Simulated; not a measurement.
# H8N4Lu4, PBE: a self-consistent calculation at fixed positions

Program: an electronic-structure code (development build), plane waves with its own PAW datasets. The cell is a known structure type with other elements put in, then strained and with its atoms displaced. It was generated, and needn't be a real material.

## Input

Lengths are in Å, energies in eV and positions fractional. Keys for the starting density, mixing and convergence are left out.

```yaml
crystal:
  lattice:
    - [-4.835222, -0.086138, 4.351424]
    - [4.740858, -0.073829, 4.246666]
    - [-0.039991, 5.238753, 4.195298]
  atoms:
    - { symbol: H, position: [0.33064, 0.41015, 0.891165] }
    - { symbol: H, position: [0.291001, 0.216373, 0.115213] }
    - { symbol: H, position: [0.579221, 0.66848, 0.117632] }
    - { symbol: H, position: [0.793285, 0.705046, 0.880732] }
    - { symbol: H, position: [0.426368, 0.848014, 0.606332] }
    - { symbol: H, position: [0.446458, 0.033871, 0.386909] }
    - { symbol: H, position: [0.165454, 0.580918, 0.38246] }
    - { symbol: H, position: [0.965031, 0.542211, 0.626379] }
    - { symbol: "N", position: [0.232989, 0.236105, 0.002124] }
    - { symbol: "N", position: [0.756175, 0.763311, 0.006087] }
    - { symbol: "N", position: [0.514231, 0.0072, 0.502718] }
    - { symbol: "N", position: [0.988322, 0.484692, 0.491505] }
    - { symbol: Lu, position: [0.857965, 0.864049, 0.288624] }
    - { symbol: Lu, position: [0.141949, 0.147005, 0.717693] }
    - { symbol: Lu, position: [0.894632, 0.395613, 0.207884] }
    - { symbol: Lu, position: [0.605831, 0.113366, 0.787464] }
kpoints:
  mp_grid: { grid: [3, 3, 4], shift: [0.0, 0.0, 0.5] }
magnetization:
  spin_polarized: false
scf:
  occupations: { method: fermi_dirac }
  lower_state_search: "off"
hamiltonian:
  pseudopotentials: { kind: paw }
  xc: pbe
basis:
  ecutwfc: 420
```

## Result

- Free energy: -60592.5997 eV per cell, -3787.0375 eV per atom (its zero depends on the PAW datasets)
- Energy extrapolated to zero smearing: -60592.4775 eV per cell
- Valence electrons: 128
- k-points at the start of the run: 18
- Spin: not polarised

Electrons near each atom are the smooth valence density's integral over a sphere (radii in Å: H 0.66, N 1.02, Lu 1.40). The spheres may overlap, only waves up to 11 Å⁻¹ are summed, and the values aren't ionic charges.

| Atom | Electrons |
|---|---|
| H 1 | 1.02 |
| H 2 | 1.10 |
| H 3 | 0.97 |
| H 4 | 0.99 |
| H 5 | 1.22 |
| H 6 | 0.98 |
| H 7 | 0.97 |
| H 8 | 0.87 |
| N 9 | 5.37 |
| N 10 | 5.27 |
| N 11 | 5.38 |
| N 12 | 5.21 |
| Lu 13 | 22.82 |
| Lu 14 | 22.80 |
| Lu 15 | 22.81 |
| Lu 16 | 22.79 |

Long-wave Fourier components of the smooth valence density, as its integral over the cell times exp(-iG·r), in electrons:

| h k l | d, Å | Re | Im |
|---|---|---|---|
| 1 0 0 | 5.599 | 26.9 | 26.4 |
| 0 1 0 | 5.502 | 26.2 | -27.8 |
| 1 0 1 | 5.452 | 26.8 | -26.8 |
| 0 1 1 | 5.374 | 26.5 | 23.9 |
| 0 0 1 | 5.316 | 1.15 | -0.06 |
| 1 -1 0 | 4.787 | -0.02 | 0.93 |
| 1 1 1 | 4.296 | -0.07 | -1.44 |
| 1 -1 -1 | 3.561 | 0.20 | -0.45 |
| 1 -1 1 | 3.554 | 2.17 | -0.58 |
| 1 1 0 | 3.405 | -32.8 | 0.08 |
| 1 1 2 | 3.281 | -34.7 | 0.36 |
| 2 0 1 | 3.233 | 53.9 | -0.49 |
| 0 2 1 | 3.163 | 52.9 | -4.98 |
| 1 0 -1 | 3.148 | -30.3 | 31.1 |

This state isn't known to be the ground state.
